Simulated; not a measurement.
# Cd4O12, a composed functional: a self-consistent calculation at fixed positions

Program: an electronic-structure code (development build), plane waves with its own PAW datasets. The cell is a known structure type with other elements put in, at an estimated volume. It was generated, and needn't be a real material.

## Input

Lengths are in Å, energies in eV and positions fractional. Keys for the starting density, mixing and convergence are left out.

```yaml
crystal:
  lattice:
    - [6.192914, 0.0, 0.0]
    - [0.0, 6.285386, 0.0]
    - [-2.745614, 0.0, 6.11143]
  atoms:
    - { symbol: Cd, position: [0.7493, 0.84932, 0.7539] }
    - { symbol: Cd, position: [0.2507, 0.34932, 0.7461] }
    - { symbol: Cd, position: [0.2507, 0.15068, 0.2461] }
    - { symbol: Cd, position: [0.7493, 0.65068, 0.2539] }
    - { symbol: O, position: [0.0765, 0.7175, 0.6788] }
    - { symbol: O, position: [0.9235, 0.2175, 0.8212] }
    - { symbol: O, position: [0.9235, 0.2825, 0.3212] }
    - { symbol: O, position: [0.0765, 0.7825, 0.1788] }
    - { symbol: O, position: [0.2238, 0.8472, 0.6913] }
    - { symbol: O, position: [0.7762, 0.3472, 0.8087] }
    - { symbol: O, position: [0.7762, 0.1528, 0.3087] }
    - { symbol: O, position: [0.2238, 0.6528, 0.1913] }
    - { symbol: O, position: [0.3719, 0.9767, 0.7053] }
    - { symbol: O, position: [0.6281, 0.4767, 0.7947] }
    - { symbol: O, position: [0.6281, 0.0233, 0.2947] }
    - { symbol: O, position: [0.3719, 0.5233, 0.2053] }
kpoints:
  mp_grid: { grid: [3, 3, 3], shift: [0.5, 0.0, 0.0] }
magnetization:
  spin_polarized: false
scf:
  occupations: { method: cold, width: 0.0791 }
  lower_state_search: "off"
hamiltonian:
  pseudopotentials: { kind: paw }
  xc: { exchange: { pbe: 0.79, b88: 0.21 }, correlation: pbe }
basis:
  ecutwfc: 420
```

## Result

- Free energy: -39795.0825 eV per cell, -2487.1927 eV per atom (its zero depends on the PAW datasets)
- Energy extrapolated to zero smearing: -39795.0921 eV per cell
- Valence electrons: 152
- k-points at the start of the run: 10
- Spin: not polarised

Electrons near each atom are the smooth valence density's integral over a sphere (radii in Å: Cd 1.40, O 0.95). The spheres may overlap, only waves up to 11 Å⁻¹ are summed, and the values aren't ionic charges.

| Atom | Electrons |
|---|---|
| Cd 1 | 18.59 |
| Cd 2 | 18.59 |
| Cd 3 | 18.59 |
| Cd 4 | 18.59 |
| O 5 | 6.07 |
| O 6 | 6.07 |
| O 7 | 6.07 |
| O 8 | 6.07 |
| O 9 | 6.75 |
| O 10 | 6.75 |
| O 11 | 6.75 |
| O 12 | 6.75 |
| O 13 | 6.06 |
| O 14 | 6.06 |
| O 15 | 6.06 |
| O 16 | 6.06 |

Long-wave Fourier components of the smooth valence density, as its integral over the cell times exp(-iG·r), in electrons:

| h k l | d, Å | Re | Im |
|---|---|---|---|
| 1 0 0 | 5.649 | 7.42 | 0.00 |
| 0 1 1 | 4.382 | -7.04 | 0.00 |
| 0 1 -1 | 4.382 | -7.04 | 0.00 |
| 1 1 0 | 4.202 | -24.9 | 0.00 |
| 1 -1 0 | 4.202 | 24.9 | 0.00 |
| 1 1 -1 | 4.093 | 19.5 | 0.00 |
| 1 -1 -1 | 4.093 | 19.5 | 0.00 |
| 1 0 -2 | 3.316 | 26.9 | 0.00 |
| 0 2 0 | 3.143 | -22.7 | 0.00 |
| 0 0 2 | 3.056 | -92.4 | 0.00 |
| 1 1 1 | 3.055 | -8.36 | 0.00 |
| 1 -1 1 | 3.055 | -8.36 | 0.00 |
| 1 1 -2 | 2.933 | 14.8 | 0.00 |
| 1 -1 -2 | 2.933 | -14.8 | 0.00 |

This state isn't known to be the ground state.
